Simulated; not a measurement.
# Cl10K2, PBE: a self-consistent calculation at fixed positions

Program: an electronic-structure code (development build), plane waves with its own PAW datasets. The cell is a known structure type with other elements put in, then strained and with its atoms displaced. It was generated, and needn't be a real material.

## Input

Lengths are in Å, energies in eV and positions fractional. Keys for the starting density, mixing and convergence are left out.

```yaml
crystal:
  lattice:
    - [4.083549, 5.77252, -0.038156]
    - [4.14205, -5.813599, 0.037764]
    - [2.291645, 0.042469, -8.148418]
  atoms:
    - { symbol: Cl, position: [0.299713, 0.727863, 0.749182] }
    - { symbol: Cl, position: [0.708846, 0.288887, 0.248525] }
    - { symbol: Cl, position: [0.376523, 0.257793, 0.65096] }
    - { symbol: Cl, position: [0.73645, 0.610597, 0.8522] }
    - { symbol: Cl, position: [0.607071, 0.749172, 0.328123] }
    - { symbol: Cl, position: [0.266538, 0.38359, 0.151932] }
    - { symbol: Cl, position: [0.118792, 0.855981, 0.430785] }
    - { symbol: Cl, position: [0.122447, 0.872506, 0.056527] }
    - { symbol: Cl, position: [0.903973, 0.135007, 0.574018] }
    - { symbol: Cl, position: [0.845968, 0.093521, 0.956017] }
    - { symbol: K, position: [0.064184, 0.93663, 0.740727] }
    - { symbol: K, position: [0.931451, 0.081644, 0.253675] }
kpoints:
  mp_grid: { grid: [3, 3, 3], shift: [0.5, 0.5, 0.0] }
magnetization:
  spin_polarized: false
scf:
  occupations: { method: fermi_dirac }
  lower_state_search: "off"
hamiltonian:
  pseudopotentials: { kind: paw }
  xc: pbe
basis:
  ecutwfc: 420
```

## Result

- Free energy: -13866.1559 eV per cell, -1155.5130 eV per atom (its zero depends on the PAW datasets)
- Energy extrapolated to zero smearing: -13865.6266 eV per cell
- Valence electrons: 88
- k-points at the start of the run: 14
- Spin: not polarised

Electrons near each atom are the smooth valence density's integral over a sphere (radii in Å: Cl 1.28, K 1.40). The spheres may overlap, only waves up to 11 Å⁻¹ are summed, and the values aren't ionic charges.

| Atom | Electrons |
|---|---|
| Cl 1 | 5.91 |
| Cl 2 | 5.94 |
| Cl 3 | 5.95 |
| Cl 4 | 5.92 |
| Cl 5 | 5.92 |
| Cl 6 | 5.94 |
| Cl 7 | 5.95 |
| Cl 8 | 5.94 |
| Cl 9 | 6.00 |
| Cl 10 | 5.96 |
| K 11 | 8.20 |
| K 12 | 8.16 |

Long-wave Fourier components of the smooth valence density, as its integral over the cell times exp(-iG·r), in electrons:

| h k l | d, Å | Re | Im |
|---|---|---|---|
| 0 0 1 | 8.148 | 0.76 | -0.85 |
| 0 1 0 | 6.578 | 18.9 | 0.35 |
| 1 0 0 | 6.497 | 17.5 | -0.08 |
| 1 -1 0 | 5.793 | 15.8 | 0.73 |
| 0 1 1 | 5.768 | -11.7 | 1.87 |
| 1 0 1 | 5.766 | 10.6 | 2.71 |
| 1 -1 1 | 4.751 | 10.4 | 1.42 |
| 1 -1 -1 | 4.692 | -9.95 | -0.82 |
| 0 1 -1 | 4.648 | 3.84 | 0.16 |
| 1 0 -1 | 4.592 | -5.60 | 1.86 |
| 0 0 2 | 4.074 | -15.6 | -1.84 |
| 1 1 1 | 4.014 | 0.64 | 1.48 |
| 1 1 0 | 3.959 | 28.0 | -0.02 |
| 1 0 2 | 3.875 | -10.1 | -1.64 |

This state isn't known to be the ground state.
